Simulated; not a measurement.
# K2Se4Ti2, PBE0: a self-consistent calculation at fixed positions

Program: an electronic-structure code (development build), plane waves with its own PAW datasets. The cell is a known structure type with other elements put in, then strained and with its atoms displaced. It was generated, and needn't be a real material.

## Input

Lengths are in Å, energies in eV and positions fractional. Keys for the starting density, mixing and convergence are left out.

```yaml
crystal:
  lattice:
    - [3.39634, 0.019232, 0.06474]
    - [-1.681514, 2.971422, 0.015015]
    - [0.317005, 0.267916, 17.20827]
  atoms:
    - { symbol: K, position: [0.99072, 0.006755, 0.003339] }
    - { symbol: K, position: [0.041851, 0.04093, 0.501964] }
    - { symbol: Se, position: [0.30195, 0.667435, 0.153459] }
    - { symbol: Se, position: [0.689432, 0.345339, 0.652624] }
    - { symbol: Se, position: [0.318533, 0.657847, 0.350033] }
    - { symbol: Se, position: [0.691544, 0.355985, 0.851484] }
    - { symbol: Ti, position: [0.038881, 0.028732, 0.243709] }
    - { symbol: Ti, position: [0.97844, 0.977639, 0.747629] }
kpoints:
  mp_grid: { grid: [4, 4, 1], shift: [0, 0, 0] }
magnetization:
  spin_polarized: false
scf:
  occupations: { method: fermi_dirac }
hamiltonian:
  pseudopotentials: { kind: paw }
  xc: pbe0
basis:
  ecutwfc: 420
```

## Result

The hybrid ran on the mesh above. Its free energy and density were then corrected to a 6×6×1 mesh, by adding the change that a PBE run showed between the two meshes.

- Free energy: -29966.2057 eV per cell, -3745.7757 eV per atom (its zero depends on the PAW datasets)
- Valence electrons: 106
- k-points at the start of the run: 10
- Spin: not polarised

Electrons near each atom are the smooth valence density's integral over a sphere (radii in Å: K 1.40, Se 1.40, Ti 1.40). The spheres may overlap, only waves up to 11 Å⁻¹ are summed, and the values aren't ionic charges.

| Atom | Electrons |
|---|---|
| K 1 | 7.89 |
| K 2 | 7.89 |
| Se 3 | 15.29 |
| Se 4 | 15.20 |
| Se 5 | 15.08 |
| Se 6 | 15.12 |
| Ti 7 | 10.92 |
| Ti 8 | 10.88 |

Long-wave Fourier components of the smooth valence density, as its integral over the cell times exp(-iG·r), in electrons:

| h k l | d, Å | Re | Im |
|---|---|---|---|
| 0 0 1 | 17.193 | 0.33 | -0.20 |
| 0 0 2 | 8.596 | -25.6 | -1.24 |
| 0 0 3 | 5.731 | -0.67 | 0.35 |
| 0 0 4 | 4.298 | -11.1 | 3.08 |
| 0 0 5 | 3.439 | 0.72 | -0.13 |
| 0 1 0 | 2.980 | -0.11 | -0.76 |
| 1 0 0 | 2.963 | 7.98 | -1.72 |
| 0 1 1 | 2.952 | 27.2 | -0.06 |
| 1 0 1 | 2.943 | -34.3 | 1.84 |
| 1 -1 0 | 2.937 | -0.30 | -1.04 |
| 0 1 -1 | 2.921 | -26.4 | 2.26 |
| 1 -1 1 | 2.903 | 27.8 | 0.53 |
| 1 0 -1 | 2.897 | 35.9 | 1.43 |
| 1 -1 -1 | 2.886 | -28.4 | -1.74 |

This state isn't known to be the ground state.
